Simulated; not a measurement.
# Ca2Mo2O8, PBE: a self-consistent calculation at fixed positions

Program: an electronic-structure code (development build), plane waves with its own PAW datasets. The cell is a slab in vacuum. It was generated, and needn't be a real material.

## Input

Lengths are in Å, energies in eV and positions fractional. Keys for the starting density, mixing and convergence are left out.

```yaml
crystal:
  lattice:
    - [7.643496, 0.0, 0.0]
    - [0.134264, -6.581105, 0.0]
    - [0.0, 0.0, 17.10427542]
  atoms:
    - { symbol: Ca, position: [0.944461, 0.703469, 0.43182672] }
    - { symbol: Ca, position: [0.202973, 0.209945, 0.43379122] }
    - { symbol: Mo, position: [0.451011, 0.718038, 0.42688187] }
    - { symbol: Mo, position: [0.692155, 0.206887, 0.43540006] }
    - { symbol: O, position: [0.139978, 0.328515, 0.56664623] }
    - { symbol: O, position: [0.151, 0.908001, 0.51357331] }
    - { symbol: O, position: [0.248976, 0.558624, 0.42221454] }
    - { symbol: O, position: [0.743906, 0.971789, 0.47502893] }
    - { symbol: O, position: [0.503252, 0.298547, 0.48119557] }
    - { symbol: O, position: [0.506997, 0.725056, 0.53683256] }
    - { symbol: O, position: [0.883735, 0.370257, 0.44633919] }
    - { symbol: O, position: [0.892866, 0.650257, 0.57778546] }
kpoints:
  mp_grid: { grid: [3, 3, 1], shift: [0.5, 0.0, 0.0] }
magnetization:
  spin_polarized: false
scf:
  occupations: { method: fermi_dirac }
hamiltonian:
  pseudopotentials: { kind: paw }
  xc: pbe
basis:
  ecutwfc: 420
```

## Result

- Free energy: -18071.1810 eV per cell, -1505.9317 eV per atom (its zero depends on the PAW datasets)
- Energy extrapolated to zero smearing: -18070.9200 eV per cell
- Valence electrons: 96
- k-points at the start of the run: 5
- Spin: not polarised

Electrons near each atom are the smooth valence density's integral over a sphere (radii in Å: Ca 1.40, Mo 1.40, O 0.95). The spheres may overlap, only waves up to 11 Å⁻¹ are summed, and the values aren't ionic charges.

| Atom | Electrons |
|---|---|
| Ca 1 | 8.43 |
| Ca 2 | 8.41 |
| Mo 3 | 12.57 |
| Mo 4 | 13.85 |
| O 5 | 5.16 |
| O 6 | 5.28 |
| O 7 | 5.61 |
| O 8 | 5.69 |
| O 9 | 5.66 |
| O 10 | 5.35 |
| O 11 | 5.65 |
| O 12 | 5.14 |

Long-wave Fourier components of the smooth valence density, as its integral over the cell times exp(-iG·r), in electrons:

| h k l | d, Å | Re | Im |
|---|---|---|---|
| 0 0 1 | 17.104 | -87.7 | -18.1 |
| 0 0 2 | 8.552 | 65.6 | 31.1 |
| 1 0 0 | 7.642 | -1.33 | 1.02 |
| 1 0 1 | 6.977 | 2.26 | 3.37 |
| 1 0 -1 | 6.977 | 0.66 | -5.73 |
| 0 1 0 | 6.581 | -7.03 | 1.89 |
| 0 1 1 | 6.142 | 3.58 | -0.74 |
| 0 1 -1 | 6.142 | 7.47 | -1.99 |
| 0 0 3 | 5.701 | -36.7 | -36.1 |
| 1 0 2 | 5.698 | -3.79 | -5.73 |
| 1 0 -2 | 5.698 | -0.11 | 9.01 |
| 0 1 2 | 5.216 | 2.42 | -1.05 |
| 0 1 -2 | 5.216 | -5.38 | 1.10 |
| 1 1 0 | 5.038 | 0.43 | 2.31 |

This state isn't known to be the ground state.
